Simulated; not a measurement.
# Ti4O6, a composed functional: a self-consistent calculation at fixed positions

Program: an electronic-structure code (development build), plane waves with its own PAW datasets. The cell is strained, with displaced atoms. It was generated, and needn't be a real material.

## Input

Lengths are in Å, energies in eV and positions fractional. Keys for the starting density, mixing and convergence are left out.

```yaml
crystal:
  lattice:
    - [5.49063669, 0.01544374, 0.007072]
    - [3.01699434, 4.62732377, -0.00253827]
    - [3.01417581, 1.63587378, 4.32433965]
  atoms:
    - { symbol: Ti, position: [0.09054032, 0.10410981, 0.09836568] }
    - { symbol: Ti, position: [0.37984115, 0.40320505, 0.40121189] }
    - { symbol: Ti, position: [0.88897846, 0.90487296, 0.91201993] }
    - { symbol: Ti, position: [0.59028904, 0.58325657, 0.61949011] }
    - { symbol: O, position: [0.70777268, 0.80836895, 0.24334257] }
    - { symbol: O, position: [0.23823022, 0.71231897, 0.80383716] }
    - { symbol: O, position: [0.809318, 0.23470513, 0.68438599] }
    - { symbol: O, position: [0.30635742, 0.21652787, 0.73267358] }
    - { symbol: O, position: [0.74721757, 0.29542884, 0.20870333] }
    - { symbol: O, position: [0.21316882, 0.74504534, 0.27961308] }
kpoints:
  mp_grid: { grid: [3, 3, 3], shift: [0, 0, 0] }
magnetization:
  spin_polarized: false
scf:
  occupations: { method: gaussian, width: 0.0584 }
hamiltonian:
  pseudopotentials: { kind: paw }
  xc: { exchange: pbe, correlation: pbe, exx: { coeff: 0.44 } }
basis:
  ecutwfc: 420
```

## Result

The hybrid ran on the mesh above. Its free energy and density were then corrected to a 4×4×4 mesh, by adding the change that a PBE run showed between the two meshes.

- Free energy: -13388.9091 eV per cell, -1338.8909 eV per atom (its zero depends on the PAW datasets)
- Valence electrons: 84
- k-points at the start of the run: 14
- Spin: not polarised

Electrons near each atom are the smooth valence density's integral over a sphere (radii in Å: Ti 1.40, O 0.95). The spheres may overlap, only waves up to 11 Å⁻¹ are summed, and the values aren't ionic charges.

| Atom | Electrons |
|---|---|
| Ti 1 | 14.84 |
| Ti 2 | 15.63 |
| Ti 3 | 15.93 |
| Ti 4 | 14.47 |
| O 5 | 6.38 |
| O 6 | 6.39 |
| O 7 | 6.40 |
| O 8 | 6.42 |
| O 9 | 6.35 |
| O 10 | 6.43 |

Long-wave Fourier components of the smooth valence density, as its integral over the cell times exp(-iG·r), in electrons:

| h k l | d, Å | Re | Im |
|---|---|---|---|
| 1 1 1 | 4.606 | 1.09 | 0.36 |
| 0 1 0 | 4.325 | 0.05 | -1.18 |
| 0 0 1 | 4.323 | 0.78 | -0.08 |
| 1 0 0 | 4.293 | 0.59 | -0.43 |
| 0 1 1 | 3.796 | 20.5 | 1.85 |
| 1 1 0 | 3.795 | 20.6 | 2.27 |
| 1 0 1 | 3.791 | 19.3 | 0.22 |
| 1 2 1 | 2.756 | -29.1 | 2.03 |
| 1 1 2 | 2.753 | -29.2 | -0.74 |
| 2 1 1 | 2.738 | -29.5 | -1.73 |
| 0 1 -1 | 2.630 | 17.2 | 3.21 |
| 1 0 -1 | 2.617 | 17.2 | 2.35 |
| 1 -1 0 | 2.617 | 17.1 | 2.64 |
| 1 2 2 | 2.365 | -0.41 | 0.41 |

This state isn't known to be the ground state.
